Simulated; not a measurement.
# CoAs, a composed functional: a self-consistent calculation at fixed positions

Program: an electronic-structure code (development build), plane waves with its own PAW datasets. The cell is a known structure type with other elements put in, at an estimated volume. It was generated, and needn't be a real material.

## Input

Lengths are in Å, energies in eV and positions fractional. Keys for the starting density, mixing and convergence are left out.

```yaml
crystal:
  lattice:
    - [3.160624, 0.0, 0.0]
    - [0.0, 3.160624, 0.0]
    - [0.0, 0.0, 3.160624]
  atoms:
    - { symbol: Co, position: [0.0, 0.0, 0.0] }
    - { symbol: As, position: [0.5, 0.5, 0.5] }
kpoints:
  mp_grid: { grid: [6, 6, 6], shift: [0.0, 0.0, 0.0] }
magnetization:
  spin_polarized: false
scf:
  occupations: { method: gaussian, width: 0.0362 }
  lower_state_search: "off"
hamiltonian:
  pseudopotentials: { kind: paw }
  xc: { exchange: { rpbe: 0.25, rpw86: 0.75 }, correlation: lyp }
basis:
  ecutwfc: 420
```

## Result

- Free energy: -10028.4615 eV per cell, -5014.2308 eV per atom (its zero depends on the PAW datasets)
- Energy extrapolated to zero smearing: -10028.4605 eV per cell
- Valence electrons: 32
- k-points at the start of the run: 20
- Spin: not polarised

Electrons near each atom are the smooth valence density's integral over a sphere (radii in Å: Co 1.39, As 1.40). The spheres may overlap, only waves up to 11 Å⁻¹ are summed, and the values aren't ionic charges.

| Atom | Electrons |
|---|---|
| Co 1 | 16.47 |
| As 2 | 13.98 |

Long-wave Fourier components of the smooth valence density, as the integral over the cell of the density times exp(-iG·r), in electrons:

| h k l | d, Å | Re | Im |
|---|---|---|---|
| 0 0 1 | 3.161 | 2.59 | 0.00 |
| 0 1 0 | 3.161 | 2.59 | 0.00 |
| 1 0 0 | 3.161 | 2.59 | 0.00 |
| 0 1 1 | 2.235 | 18.5 | 0.00 |
| 0 1 -1 | 2.235 | 18.5 | 0.00 |
| 1 0 1 | 2.235 | 18.5 | 0.00 |
| 1 0 -1 | 2.235 | 18.5 | 0.00 |
| 1 1 0 | 2.235 | 18.5 | 0.00 |
| 1 -1 0 | 2.235 | 18.5 | 0.00 |
| 1 1 1 | 1.825 | 2.34 | 0.00 |
| 1 1 -1 | 1.825 | 2.34 | 0.00 |
| 1 -1 1 | 1.825 | 2.34 | 0.00 |
| 1 -1 -1 | 1.825 | 2.34 | 0.00 |
| 0 0 2 | 1.580 | 13.1 | 0.00 |

This state isn't known to be the ground state. Spin polarisation was switched off, and a magnetic state may lie much lower.
